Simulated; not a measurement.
# GdRu2Si2, r2SCAN: a self-consistent calculation at fixed positions

Program: an electronic-structure code (development build), plane waves with its own PAW datasets. The cell is a known structure type with other elements put in, then strained and with its atoms displaced. It was generated, and needn't be a real material.

## Input

Lengths are in Å, energies in eV and positions fractional. Keys for the starting density, mixing and convergence are left out.

```yaml
crystal:
  lattice:
    - [0.022974, 4.276674, 0.002565]
    - [4.151634, 0.022974, -0.00921]
    - [2.098163, 2.146799, -4.888895]
  atoms:
    - { symbol: Gd, position: [0.00659, 0.014343, 0.010183] }
    - { symbol: Ru, position: [0.746002, 0.244733, 0.501831] }
    - { symbol: Ru, position: [0.25093, 0.742715, 0.498059] }
    - { symbol: Si, position: [0.376322, 0.390273, 0.235854] }
    - { symbol: Si, position: [0.642785, 0.609988, 0.749027] }
kpoints:
  mp_grid: { grid: [5, 5, 4], shift: [0.0, 0.5, 0.5] }
magnetization:
  spin_polarized: false
scf:
  occupations: { method: fermi_dirac, width: 0.0729 }
  lower_state_search: standard
hamiltonian:
  pseudopotentials: { kind: paw }
  xc: r2scan
basis:
  ecutwfc: 500
```

## Result

- Free energy: -22401.8989 eV per cell, -4480.3798 eV per atom (its zero depends on the PAW datasets)
- Energy extrapolated to zero smearing: -22401.8407 eV per cell
- Valence electrons: 58
- k-points at the start of the run: 50
- Spin: not polarised

Electrons near each atom are the smooth valence density's integral over a sphere (radii in Å: Gd 1.40, Ru 1.40, Si 1.40). The spheres may overlap, only waves up to 11 Å⁻¹ are summed, and the values aren't ionic charges.

| Atom | Electrons |
|---|---|
| Gd 1 | 15.81 |
| Ru 2 | 15.32 |
| Ru 3 | 15.32 |
| Si 4 | 3.79 |
| Si 5 | 3.87 |

Long-wave Fourier components of the smooth valence density, as its integral over the cell times exp(-iG·r), in electrons:

| h k l | d, Å | Re | Im |
|---|---|---|---|
| 0 0 1 | 4.886 | -11.9 | -0.91 |
| 1 0 0 | 3.920 | 9.80 | -0.38 |
| 1 0 1 | 3.916 | 9.77 | -1.31 |
| 0 1 1 | 3.827 | 10.4 | -2.04 |
| 0 1 0 | 3.815 | 9.49 | -1.14 |
| 1 1 1 | 2.995 | -6.85 | -3.05 |
| 1 -1 0 | 2.963 | -6.67 | 0.95 |
| 1 0 -1 | 2.593 | 10.6 | 0.11 |
| 1 0 2 | 2.590 | 9.96 | -1.52 |
| 0 1 2 | 2.568 | 9.24 | -1.90 |
| 0 1 -1 | 2.557 | 9.68 | -0.28 |
| 1 1 2 | 2.556 | 25.1 | -1.48 |
| 1 1 0 | 2.551 | 25.2 | -0.39 |
| 1 -1 -1 | 2.538 | 25.0 | 0.53 |

This state isn't known to be the ground state.
